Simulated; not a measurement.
# Cd4Tl4Bi4, a composed functional: a self-consistent calculation at fixed positions

Program: an electronic-structure code (development build), plane waves with its own PAW datasets. The cell is a known structure type with other elements put in, at an estimated volume, with no exact symmetry. It was generated, and needn't be a real material.

## Input

Lengths are in Å, energies in eV and positions fractional. Keys for the starting density, mixing and convergence are left out.

```yaml
crystal:
  lattice:
    - [8.51075242, 0.24174077, 0.03087856]
    - [0.144418, 4.7973334, -0.00554352]
    - [0.03215084, -0.00966165, 8.51477671]
  atoms:
    - { symbol: Cd, position: [0.848866, 0.720712, 0.438209] }
    - { symbol: Cd, position: [0.668556, 0.248669, 0.929633] }
    - { symbol: Cd, position: [0.31126, 0.729355, 0.065366] }
    - { symbol: Cd, position: [0.142247, 0.262708, 0.57337] }
    - { symbol: Tl, position: [0.516569, 0.790121, 0.69971] }
    - { symbol: Tl, position: [0.994265, 0.284145, 0.148999] }
    - { symbol: Tl, position: [0.99346, 0.774167, 0.802972] }
    - { symbol: Tl, position: [0.526869, 0.217793, 0.318411] }
    - { symbol: Bi, position: [0.705041, 0.805276, 0.078969] }
    - { symbol: Bi, position: [0.807264, 0.21801, 0.608427] }
    - { symbol: Bi, position: [0.178167, 0.788711, 0.424364] }
    - { symbol: Bi, position: [0.306607, 0.283353, 0.929043] }
kpoints:
  mp_grid: { grid: [2, 4, 2], shift: [0.0, 0.5, 0.5] }
magnetization:
  spin_polarized: false
scf:
  occupations: { method: fermi_dirac }
  lower_state_search: "off"
hamiltonian:
  pseudopotentials: { kind: paw }
  xc: { exchange: { b88: 0.26, rpw86: 0.74 }, correlation: lda }
basis:
  ecutwfc: 420
```

## Result

- Free energy: -130119.9528 eV per cell, -10843.3294 eV per atom (its zero depends on the PAW datasets)
- Energy extrapolated to zero smearing: -130119.9009 eV per cell
- Valence electrons: 192
- k-points at the start of the run: 8
- Spin: not polarised

Electrons near each atom are the smooth valence density's integral over a sphere (radii in Å: Cd 1.40, Tl 1.40, Bi 1.40). The spheres may overlap, only waves up to 11 Å⁻¹ are summed, and the values aren't ionic charges.

| Atom | Electrons |
|---|---|
| Cd 1 | 18.84 |
| Cd 2 | 18.96 |
| Cd 3 | 18.92 |
| Cd 4 | 18.89 |
| Tl 5 | 11.25 |
| Tl 6 | 11.27 |
| Tl 7 | 11.31 |
| Tl 8 | 11.24 |
| Bi 9 | 13.06 |
| Bi 10 | 13.05 |
| Bi 11 | 13.03 |
| Bi 12 | 13.09 |

Long-wave Fourier components of the smooth valence density, as its integral over the cell times exp(-iG·r), in electrons:

| h k l | d, Å | Re | Im |
|---|---|---|---|
| 0 0 1 | 8.515 | 3.84 | 5.66 |
| 1 0 0 | 8.499 | 8.89 | 4.51 |
| 1 0 1 | 6.038 | -34.1 | -0.88 |
| 1 0 -1 | 5.993 | -28.4 | -2.88 |
| 0 1 0 | 4.791 | 3.87 | -0.89 |
| 1 1 0 | 4.282 | -1.18 | 9.36 |
| 0 0 2 | 4.257 | 39.9 | -4.83 |
| 2 0 0 | 4.250 | -24.2 | -6.64 |
| 0 1 -1 | 4.180 | -17.3 | -5.50 |
| 0 1 1 | 4.171 | 11.7 | -0.92 |
| 1 -1 0 | 4.073 | -8.31 | 3.46 |
| 1 1 1 | 3.828 | 20.1 | 8.32 |
| 1 1 -1 | 3.824 | 16.1 | 4.78 |
| 1 0 2 | 3.818 | -2.07 | -13.0 |

This state isn't known to be the ground state.
